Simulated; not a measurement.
# C2Ru4, HSE06: a self-consistent calculation at fixed positions

Program: an electronic-structure code (development build), plane waves with its own PAW datasets. The cell is a known structure type with other elements put in, at an estimated volume. It was generated, and needn't be a real material.

## Input

Lengths are in Å, energies in eV and positions fractional. Keys for the starting density, mixing and convergence are left out.

```yaml
crystal:
  lattice:
    - [0.0, 3.141102, 3.141102]
    - [3.141102, 0.0, 3.141102]
    - [3.141102, 3.141102, 0.0]
  atoms:
    - { symbol: C, position: [0.0, 0.0, 0.0] }
    - { symbol: C, position: [0.25, 0.25, 0.25] }
    - { symbol: Ru, position: [0.625, 0.625, 0.625] }
    - { symbol: Ru, position: [0.125, 0.625, 0.625] }
    - { symbol: Ru, position: [0.625, 0.625, 0.125] }
    - { symbol: Ru, position: [0.625, 0.125, 0.625] }
kpoints:
  mp_grid: { grid: [3, 3, 3], shift: [0, 0, 0] }
magnetization:
  spin_polarized: false
scf:
  occupations: { method: fermi_dirac }
hamiltonian:
  pseudopotentials: { kind: paw }
  xc: hse06
total_charge: -1
basis:
  ecutwfc: 420
```

## Result

The hybrid ran on the mesh above. Its free energy and density were then corrected to a 5×5×5 mesh, by adding the change that a PBE run showed between the two meshes.

- Free energy: -23976.7743 eV per cell, -3996.1291 eV per atom (its zero depends on the PAW datasets)
- Valence electrons: 73
- k-points at the start of the run: 4
- Spin: not polarised

Electrons near each atom are the smooth valence density's integral over a sphere (radii in Å: C 1.06, Ru 1.40). The spheres may overlap, only waves up to 11 Å⁻¹ are summed, and the values aren't ionic charges.

| Atom | Electrons |
|---|---|
| C 1 | 3.40 |
| C 2 | 3.40 |
| Ru 3 | 17.11 |
| Ru 4 | 17.11 |
| Ru 5 | 17.11 |
| Ru 6 | 17.11 |

Long-wave Fourier components of the smooth valence density, as its integral over the cell times exp(-iG·r), in electrons:

| h k l | d, Å | Re | Im |
|---|---|---|---|
| 0 0 1 | 3.627 | -13.2 | 13.2 |
| 0 1 0 | 3.627 | -13.2 | 13.2 |
| 1 0 0 | 3.627 | -13.2 | 13.2 |
| 1 1 1 | 3.627 | -13.2 | -13.2 |
| 0 1 -1 | 2.221 | 2.79 | 0.00 |
| 1 0 -1 | 2.221 | 2.79 | 0.00 |
| 1 1 2 | 2.221 | 2.79 | 0.00 |
| 1 2 1 | 2.221 | 2.79 | 0.00 |
| 1 -1 0 | 2.221 | 2.79 | 0.00 |
| 2 1 1 | 2.221 | 2.79 | 0.00 |
| 0 1 2 | 1.894 | 8.40 | 8.40 |
| 0 2 1 | 1.894 | 8.40 | 8.40 |
| 1 0 2 | 1.894 | 8.40 | 8.40 |
| 1 1 -1 | 1.894 | 8.40 | -8.40 |

This state isn't known to be the ground state.
